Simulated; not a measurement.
# K2F4, a composed functional: a self-consistent calculation at fixed positions

Program: an electronic-structure code (development build), plane waves with its own PAW datasets. The cell is a known structure type with other elements put in, then strained and with its atoms displaced. It was generated, and needn't be a real material.

## Input

Lengths are in Å, energies in eV and positions fractional. Keys for the starting density, mixing and convergence are left out.

```yaml
crystal:
  lattice:
    - [-0.159003, 3.897616, 3.925401]
    - [3.683264, -0.090148, 3.856546]
    - [3.710079, 3.855576, -0.116963]
  atoms:
    - { symbol: K, position: [0.994803, 0.996229, 0.01682] }
    - { symbol: K, position: [0.259982, 0.270229, 0.23068] }
    - { symbol: F, position: [0.605045, 0.629253, 0.645686] }
    - { symbol: F, position: [0.130089, 0.628349, 0.610673] }
    - { symbol: F, position: [0.632756, 0.593863, 0.129442] }
    - { symbol: F, position: [0.645422, 0.140159, 0.619603] }
kpoints:
  mp_grid: { grid: [4, 4, 4], shift: [0.0, 0.0, 0.0] }
magnetization:
  spin_polarized: false
scf:
  occupations: { method: fermi_dirac }
  lower_state_search: "off"
hamiltonian:
  pseudopotentials: { kind: paw }
  xc: { exchange: { rpw86: 0.42, b88: 0.58 }, correlation: lda }
basis:
  ecutwfc: 420
```

## Result

- Free energy: -6420.7743 eV per cell, -1070.1291 eV per atom (its zero depends on the PAW datasets)
- Energy extrapolated to zero smearing: -6420.6155 eV per cell
- Valence electrons: 46
- k-points at the start of the run: 36
- Spin: not polarised

Electrons near each atom are the smooth valence density's integral over a sphere (radii in Å: K 1.40, F 0.96). The spheres may overlap, only waves up to 11 Å⁻¹ are summed, and the values aren't ionic charges.

| Atom | Electrons |
|---|---|
| K 1 | 7.78 |
| K 2 | 7.78 |
| F 3 | 6.46 |
| F 4 | 6.49 |
| F 5 | 6.48 |
| F 6 | 6.47 |

Long-wave Fourier components of the smooth valence density, as its integral over the cell times exp(-iG·r), in electrons:

| h k l | d, Å | Re | Im |
|---|---|---|---|
| 1 0 0 | 4.586 | -2.67 | 2.67 |
| 0 0 1 | 4.516 | -1.73 | 1.64 |
| 0 1 0 | 4.476 | -4.32 | 1.52 |
| 1 1 1 | 4.338 | -1.97 | -2.74 |
| 1 1 0 | 3.946 | 3.30 | 1.48 |
| 1 0 1 | 3.920 | -0.51 | -0.77 |
| 0 1 1 | 3.771 | -1.20 | -0.46 |
| 0 1 -1 | 2.800 | 9.34 | -1.10 |
| 1 0 -1 | 2.795 | 9.03 | 1.02 |
| 1 -1 0 | 2.766 | 9.03 | 0.11 |
| 2 1 1 | 2.762 | 9.00 | -2.47 |
| 1 1 2 | 2.672 | 8.85 | -0.25 |
| 1 2 1 | 2.663 | 8.78 | 2.39 |
| 1 1 -1 | 2.402 | 7.82 | -11.2 |

This state isn't known to be the ground state.
